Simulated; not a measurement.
# CdCe, PBE: a self-consistent calculation at fixed positions

Program: an electronic-structure code (development build), plane waves with its own PAW datasets. The cell is strained, with displaced atoms. It was generated, and needn't be a real material.

## Input

Lengths are in Å, energies in eV and positions fractional. Keys for the starting density, mixing and convergence are left out.

```yaml
crystal:
  lattice:
    - [3.997348, 0.030298, -0.115682]
    - [0.030298, 3.959839, 0.130083]
    - [-0.115682, 0.130083, 3.999735]
  atoms:
    - { symbol: Cd, position: [0.00767, 0.003114, 0.005003] }
    - { symbol: Ce, position: [0.495987, 0.504767, 0.500455] }
kpoints:
  mp_grid: { grid: [5, 5, 5], shift: [0.5, 0.0, 0.5] }
magnetization:
  spin_polarized: false
scf:
  occupations: { method: fermi_dirac }
  lower_state_search: "off"
hamiltonian:
  pseudopotentials: { kind: paw }
  xc: pbe
basis:
  ecutwfc: 420
```

## Result

- Free energy: -14830.2636 eV per cell, -7415.1318 eV per atom (its zero depends on the PAW datasets)
- Energy extrapolated to zero smearing: -14830.0975 eV per cell
- Valence electrons: 32
- k-points at the start of the run: 63
- Spin: not polarised

Electrons near each atom are the smooth valence density's integral over a sphere (radii in Å: Cd 1.40, Ce 1.40). The spheres may overlap, only waves up to 11 Å⁻¹ are summed, and the values aren't ionic charges.

| Atom | Electrons |
|---|---|
| Cd 1 | 18.75 |
| Ce 2 | 9.25 |

Long-wave Fourier components of the smooth valence density, as its integral over the cell times exp(-iG·r), in electrons:

| h k l | d, Å | Re | Im |
|---|---|---|---|
| 1 0 0 | 3.992 | 9.11 | -0.94 |
| 0 0 1 | 3.988 | 9.12 | -0.48 |
| 0 1 0 | 3.953 | 9.14 | -0.11 |
| 1 0 -1 | 2.908 | 17.4 | -0.10 |
| 0 1 1 | 2.905 | 17.4 | -0.81 |
| 1 1 0 | 2.835 | 17.0 | -0.89 |
| 1 -1 0 | 2.784 | 16.7 | -0.15 |
| 1 0 1 | 2.742 | 16.4 | -0.91 |
| 0 1 -1 | 2.719 | 16.3 | 0.05 |
| 1 -1 -1 | 2.382 | 8.19 | -0.14 |
| 1 1 1 | 2.317 | 8.04 | -1.05 |
| 1 1 -1 | 2.304 | 8.07 | -0.38 |
| 1 -1 1 | 2.195 | 7.88 | -0.73 |
| 2 0 0 | 1.996 | 10.7 | -0.80 |

This state isn't known to be the ground state.
